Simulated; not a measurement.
# Cd4As6I2, PBE: a self-consistent calculation at fixed positions

Program: an electronic-structure code (development build), plane waves with its own PAW datasets. The cell matches entry 9011252 of the Crystallography Open Database, at 1.042 times its volume per atom.

## Input

Lengths are in Å, energies in eV and positions fractional. Keys for the starting density, mixing and convergence are left out.

```yaml
crystal:
  lattice:
    - [4.276325, 4.863331, 0.0]
    - [4.276325, -4.863331, 0.0]
    - [1.489921, 0.0, -7.923083]
  atoms:
    - { symbol: Cd, position: [0.3895, 0.1007, 0.71] }
    - { symbol: Cd, position: [0.8993, 0.6105, 0.79] }
    - { symbol: Cd, position: [0.6105, 0.8993, 0.29] }
    - { symbol: Cd, position: [0.1007, 0.3895, 0.21] }
    - { symbol: As, position: [0.1715, 0.0771, 0.0307] }
    - { symbol: As, position: [0.9229, 0.8285, 0.4693] }
    - { symbol: As, position: [0.8285, 0.9229, 0.9693] }
    - { symbol: As, position: [0.0771, 0.1715, 0.5307] }
    - { symbol: As, position: [0.7905, 0.2095, 0.75] }
    - { symbol: As, position: [0.2095, 0.7905, 0.25] }
    - { symbol: I, position: [0.3736, 0.6264, 0.75] }
    - { symbol: I, position: [0.6264, 0.3736, 0.25] }
kpoints:
  mp_grid: { grid: [3, 3, 3], shift: [0.5, 0.5, 0.0] }
magnetization:
  spin_polarized: false
scf:
  occupations: { method: fermi_dirac, width: 0.0965 }
  lower_state_search: "off"
hamiltonian:
  pseudopotentials: { kind: paw }
  xc: pbe
basis:
  ecutwfc: 420
```

## Result

- Free energy: -77183.0507 eV per cell, -6431.9209 eV per atom (its zero depends on the PAW datasets)
- Energy extrapolated to zero smearing: -77183.0497 eV per cell
- Valence electrons: 204
- k-points at the start of the run: 10
- Spin: not polarised

Electrons near each atom are the smooth valence density's integral over a sphere (radii in Å: Cd 1.40, As 1.40, I 1.40). The spheres may overlap, only waves up to 11 Å⁻¹ are summed, and the values aren't ionic charges.

| Atom | Electrons |
|---|---|
| Cd 1 | 18.69 |
| Cd 2 | 18.69 |
| Cd 3 | 18.69 |
| Cd 4 | 18.69 |
| As 5 | 14.07 |
| As 6 | 14.07 |
| As 7 | 14.07 |
| As 8 | 14.07 |
| As 9 | 14.07 |
| As 10 | 14.07 |
| I 11 | 15.09 |
| I 12 | 15.09 |

Long-wave Fourier components of the smooth valence density, as its integral over the cell times exp(-iG·r), in electrons:

| h k l | d, Å | Re | Im |
|---|---|---|---|
| 0 1 0 | 6.360 | 23.9 | 0.00 |
| 1 0 0 | 6.360 | 23.9 | 0.00 |
| 0 1 1 | 5.337 | 2.23 | 0.00 |
| 1 0 1 | 5.337 | -2.23 | 0.00 |
| 1 -1 0 | 4.863 | 3.08 | 0.00 |
| 0 1 -1 | 4.652 | -8.24 | 0.00 |
| 1 0 -1 | 4.652 | 8.24 | 0.00 |
| 1 1 0 | 4.203 | -14.0 | 0.00 |
| 1 -1 1 | 4.145 | 17.9 | 0.00 |
| 1 -1 -1 | 4.145 | -17.9 | 0.00 |
| 0 0 2 | 3.962 | -59.5 | 0.00 |
| 0 1 2 | 3.596 | 8.68 | 0.00 |
| 1 0 2 | 3.596 | 8.68 | 0.00 |
| 1 1 2 | 3.192 | -10.2 | 0.00 |

This state isn't known to be the ground state.
